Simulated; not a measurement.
# Te6Rb2Hf2V2, PBEsol: a self-consistent calculation at fixed positions

Program: an electronic-structure code (development build), plane waves with its own PAW datasets. The cell is a known structure type with other elements put in, at an estimated volume. It was generated, and needn't be a real material.

## Input

Lengths are in Å, energies in eV and positions fractional. Keys for the starting density, mixing and convergence are left out.

```yaml
crystal:
  lattice:
    - [8.864103, 0.0, 0.0]
    - [0.0, 4.154336, 0.0]
    - [-3.921601, 0.0, 9.965764]
  atoms:
    - { symbol: Te, position: [0.09686, 0.75, 0.86516] }
    - { symbol: Te, position: [0.90314, 0.25, 0.13484] }
    - { symbol: Rb, position: [0.74309, 0.25, 0.71155] }
    - { symbol: Rb, position: [0.25691, 0.75, 0.28845] }
    - { symbol: Te, position: [0.45401, 0.25, 0.1274] }
    - { symbol: Te, position: [0.54599, 0.75, 0.8726] }
    - { symbol: Hf, position: [0.69567, 0.75, 0.16492] }
    - { symbol: Hf, position: [0.30433, 0.25, 0.83508] }
    - { symbol: Te, position: [0.73584, 0.75, 0.4349] }
    - { symbol: Te, position: [0.26416, 0.25, 0.5651] }
    - { symbol: V, position: [0.07244, 0.75, 0.60204] }
    - { symbol: V, position: [0.92756, 0.25, 0.39796] }
kpoints:
  mp_grid: { grid: [3, 4, 2], shift: [0.0, 0.5, 0.5] }
magnetization:
  spin_polarized: false
scf:
  occupations: { method: gaussian, width: 0.2932 }
  lower_state_search: "off"
hamiltonian:
  pseudopotentials: { kind: paw }
  xc: pbesol
basis:
  ecutwfc: 420
```

## Result

- Free energy: -84816.7306 eV per cell, -7068.0609 eV per atom (its zero depends on the PAW datasets)
- Energy extrapolated to zero smearing: -84816.5272 eV per cell
- Valence electrons: 192
- k-points at the start of the run: 6
- Spin: not polarised

Electrons near each atom are the smooth valence density's integral over a sphere (radii in Å: Te 1.40, Rb 1.40, Hf 1.40, V 1.40). The spheres may overlap, only waves up to 11 Å⁻¹ are summed, and the values aren't ionic charges.

| Atom | Electrons |
|---|---|
| Te 1 | 14.22 |
| Te 2 | 14.22 |
| Rb 3 | 7.47 |
| Rb 4 | 7.47 |
| Te 5 | 14.25 |
| Te 6 | 14.25 |
| Hf 7 | 23.93 |
| Hf 8 | 23.93 |
| Te 9 | 14.22 |
| Te 10 | 14.22 |
| V 11 | 11.91 |
| V 12 | 11.91 |

Long-wave Fourier components of the smooth valence density, as its integral over the cell times exp(-iG·r), in electrons:

| h k l | d, Å | Re | Im |
|---|---|---|---|
| 0 0 1 | 9.966 | 14.9 | 0.00 |
| 1 0 0 | 8.248 | -1.89 | 0.00 |
| 1 0 -1 | 7.941 | -75.4 | 0.00 |
| 1 0 1 | 5.449 | 20.9 | 0.00 |
| 1 0 -2 | 5.188 | -12.1 | 0.00 |
| 0 0 2 | 4.983 | -12.8 | 0.00 |
| 2 0 -1 | 4.426 | 5.00 | 0.00 |
| 2 0 0 | 4.124 | -26.0 | 0.00 |
| 2 0 -2 | 3.971 | 11.6 | 0.00 |
| 0 1 1 | 3.834 | 8.85 | 0.00 |
| 0 1 -1 | 3.834 | -8.85 | 0.00 |
| 1 1 0 | 3.710 | -33.7 | 0.00 |
| 1 -1 0 | 3.710 | 33.7 | 0.00 |
| 1 0 2 | 3.707 | 28.0 | 0.00 |

This state isn't known to be the ground state.
